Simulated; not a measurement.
# Pd2Si2Er, r2SCAN: a self-consistent calculation at fixed positions

Program: an electronic-structure code (development build), plane waves with its own PAW datasets. The cell is a known structure type with other elements put in, at an estimated volume. It was generated, and needn't be a real material.

## Input

Lengths are in Å, energies in eV and positions fractional. Keys for the starting density, mixing and convergence are left out.

```yaml
crystal:
  lattice:
    - [0.0, 4.078186, 0.0]
    - [4.078186, 0.0, 0.0]
    - [2.039093, 2.039093, -4.911975]
  atoms:
    - { symbol: Pd, position: [0.75, 0.25, 0.5] }
    - { symbol: Pd, position: [0.25, 0.75, 0.5] }
    - { symbol: Si, position: [0.375, 0.375, 0.25] }
    - { symbol: Si, position: [0.625, 0.625, 0.75] }
    - { symbol: Er, position: [0.0, 0.0, 0.0] }
kpoints:
  mp_grid: { grid: [5, 5, 4], shift: [0.0, 0.0, 0.5] }
magnetization:
  spin_polarized: false
scf:
  occupations: { method: fermi_dirac }
  lower_state_search: standard
hamiltonian:
  pseudopotentials: { kind: paw }
  xc: r2scan
basis:
  ecutwfc: 500
```

## Result

- Free energy: -27350.7161 eV per cell, -5470.1432 eV per atom (its zero depends on the PAW datasets)
- Energy extrapolated to zero smearing: -27350.5047 eV per cell
- Valence electrons: 66
- k-points at the start of the run: 50 (the crystal's symmetry wasn't imposed)
- Spin: not polarised

Electrons near each atom are the smooth valence density's integral over a sphere (radii in Å: Pd 1.40, Si 1.40, Er 1.40). The spheres may overlap, only waves up to 11 Å⁻¹ are summed, and the values aren't ionic charges.

| Atom | Electrons |
|---|---|
| Pd 1 | 17.76 |
| Pd 2 | 17.76 |
| Si 3 | 3.87 |
| Si 4 | 3.87 |
| Er 5 | 19.97 |

Long-wave Fourier components of the smooth valence density, as its integral over the cell times exp(-iG·r), in electrons:

| h k l | d, Å | Re | Im |
|---|---|---|---|
| 0 0 1 | 4.912 | -11.9 | 0.00 |
| 0 1 0 | 3.767 | 13.9 | 0.00 |
| 0 1 1 | 3.767 | 13.9 | 0.00 |
| 1 0 0 | 3.767 | 13.9 | 0.00 |
| 1 0 1 | 3.767 | 13.9 | 0.00 |
| 1 1 1 | 2.884 | -6.58 | 0.00 |
| 1 -1 0 | 2.884 | -6.58 | 0.00 |
| 0 1 2 | 2.553 | 13.7 | 0.00 |
| 0 1 -1 | 2.553 | 13.7 | 0.00 |
| 1 0 2 | 2.553 | 13.7 | 0.00 |
| 1 0 -1 | 2.553 | 13.7 | 0.00 |
| 1 1 0 | 2.487 | 32.2 | 0.00 |
| 1 1 2 | 2.487 | 32.2 | 0.00 |
| 1 -1 1 | 2.487 | 32.2 | 0.00 |

This state isn't known to be the ground state.
